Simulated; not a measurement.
# Sc2Fe2B6, PBE: a self-consistent calculation at fixed positions

Program: an electronic-structure code (development build), plane waves with its own PAW datasets. The cell is a known structure type with other elements put in, at an estimated volume. It was generated, and needn't be a real material.

## Input

Lengths are in Å, energies in eV and positions fractional. Keys for the starting density, mixing and convergence are left out.

```yaml
crystal:
  lattice:
    - [2.560387, 4.43472, 0.0]
    - [-2.560387, 4.43472, 0.0]
    - [0.0, -2.956477, 4.577471]
  atoms:
    - { symbol: Sc, position: [0.2105, 0.2105, 0.6315] }
    - { symbol: Sc, position: [0.7105, 0.7105, 0.1315] }
    - { symbol: Fe, position: [0.0, 0.0, 0.0] }
    - { symbol: Fe, position: [0.5, 0.5, 0.5] }
    - { symbol: B, position: [0.1205, 0.3997, 0.3135] }
    - { symbol: B, position: [0.7933, 0.1205, 0.3135] }
    - { symbol: B, position: [0.3997, 0.7933, 0.3135] }
    - { symbol: B, position: [0.2933, 0.8997, 0.8135] }
    - { symbol: B, position: [0.8997, 0.6205, 0.8135] }
    - { symbol: B, position: [0.6205, 0.2933, 0.8135] }
kpoints:
  mp_grid: { grid: [4, 4, 4], shift: [0.0, 0.0, 0.0] }
magnetization:
  spin_polarized: false
scf:
  occupations: { method: fermi_dirac, width: 0.0384 }
  lower_state_search: "off"
hamiltonian:
  pseudopotentials: { kind: paw }
  xc: pbe
basis:
  ecutwfc: 420
```

## Result

- Free energy: -14155.7280 eV per cell, -1415.5728 eV per atom (its zero depends on the PAW datasets)
- Energy extrapolated to zero smearing: -14155.7076 eV per cell
- Valence electrons: 72
- k-points at the start of the run: 13
- Spin: not polarised

Electrons near each atom are the smooth valence density's integral over a sphere (radii in Å: Sc 1.40, Fe 1.40, B 1.15). The spheres may overlap, only waves up to 11 Å⁻¹ are summed, and the values aren't ionic charges.

| Atom | Electrons |
|---|---|
| Sc 1 | 10.77 |
| Sc 2 | 10.77 |
| Fe 3 | 16.74 |
| Fe 4 | 16.74 |
| B 5 | 2.91 |
| B 6 | 2.91 |
| B 7 | 2.91 |
| B 8 | 2.91 |
| B 9 | 2.91 |
| B 10 | 2.91 |

Long-wave Fourier components of the smooth valence density, as its integral over the cell times exp(-iG·r), in electrons:

| h k l | d, Å | Re | Im |
|---|---|---|---|
| 0 1 -1 | 3.725 | 13.0 | 8.30 |
| 1 1 0 | 3.725 | 13.0 | -8.30 |
| 1 0 -1 | 3.725 | 13.0 | 8.30 |
| 0 1 1 | 2.715 | 27.1 | 9.86 |
| 1 0 1 | 2.715 | 27.1 | 9.86 |
| 1 1 -2 | 2.715 | 27.1 | -9.86 |
| 1 2 -1 | 2.560 | 28.8 | 0.00 |
| 1 -1 0 | 2.560 | 28.8 | 0.00 |
| 2 1 -1 | 2.560 | 28.8 | 0.00 |
| 0 0 2 | 2.289 | 15.0 | -6.53 |
| 1 2 0 | 2.235 | 3.18 | -1.39 |
| 1 2 -2 | 2.235 | -3.18 | -1.39 |
| 1 -1 1 | 2.235 | 3.18 | -1.39 |
| 1 -1 -1 | 2.235 | -3.18 | -1.39 |

This state isn't known to be the ground state.
